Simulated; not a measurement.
# B2C4N2, PBE: a self-consistent calculation at fixed positions

Program: an electronic-structure code (development build), plane waves with its own PAW datasets. The cell is strained, with displaced atoms. It was generated, and needn't be a real material.

## Input

Lengths are in Å, energies in eV and positions fractional. Keys for the starting density, mixing and convergence are left out.

```yaml
crystal:
  lattice:
    - [2.628499, 0.034356, -0.047563]
    - [0.068017, 5.049022, -0.001837]
    - [-0.067489, -0.001317, 3.739972]
  atoms:
    - { symbol: B, position: [0.489518, 0.994153, 0.138482] }
    - { symbol: B, position: [0.499947, 0.489952, 0.128452] }
    - { symbol: C, position: [0.006962, 0.997998, 0.845707] }
    - { symbol: C, position: [0.021076, 0.508305, 0.87243] }
    - { symbol: C, position: [0.958217, 0.243852, 0.631138] }
    - { symbol: C, position: [0.012798, 0.75841, 0.626456] }
    - { symbol: "N", position: [0.534391, 0.260284, 0.383056] }
    - { symbol: "N", position: [0.508307, 0.746217, 0.345047] }
kpoints:
  mp_grid: { grid: [7, 4, 5], shift: [0.0, 0.0, 0.5] }
magnetization:
  spin_polarized: false
scf:
  occupations: { method: fermi_dirac }
  lower_state_search: "off"
hamiltonian:
  pseudopotentials: { kind: paw }
  xc: pbe
basis:
  ecutwfc: 420
```

## Result

- Free energy: -2083.1309 eV per cell, -260.3914 eV per atom (its zero depends on the PAW datasets)
- Energy extrapolated to zero smearing: -2083.1309 eV per cell
- Valence electrons: 32
- k-points at the start of the run: 71
- Spin: not polarised

Electrons near each atom are the smooth valence density's integral over a sphere (radii in Å: B 1.15, C 1.06, N 1.02). The spheres may overlap, only waves up to 11 Å⁻¹ are summed, and the values aren't ionic charges.

| Atom | Electrons |
|---|---|
| B 1 | 4.00 |
| B 2 | 4.36 |
| C 3 | 4.67 |
| C 4 | 4.47 |
| C 5 | 4.52 |
| C 6 | 4.32 |
| N 7 | 5.43 |
| N 8 | 5.33 |

Long-wave Fourier components of the smooth valence density, as the integral over the cell of the density times exp(-iG·r), in electrons:

| h k l | d, Å | Re | Im |
|---|---|---|---|
| 0 1 0 | 5.048 | -0.12 | 0.15 |
| 0 0 1 | 3.738 | -2.54 | 0.00 |
| 0 1 1 | 3.004 | 0.12 | 1.23 |
| 0 1 -1 | 3.004 | -0.77 | 0.06 |
| 1 0 0 | 2.627 | -0.27 | 0.66 |
| 0 2 0 | 2.524 | -3.09 | 0.34 |
| 1 1 0 | 2.356 | 1.40 | 0.18 |
| 1 -1 0 | 2.305 | -0.51 | -0.03 |
| 1 0 -1 | 2.187 | 1.73 | -9.98 |
| 1 0 1 | 2.114 | 2.52 | 7.81 |
| 0 2 1 | 2.092 | 7.73 | 2.58 |
| 0 2 -1 | 2.092 | 7.23 | -2.94 |
| 1 1 -1 | 2.023 | -0.32 | -0.49 |
| 1 -1 -1 | 1.990 | -0.05 | 0.37 |

This state isn't known to be the ground state.
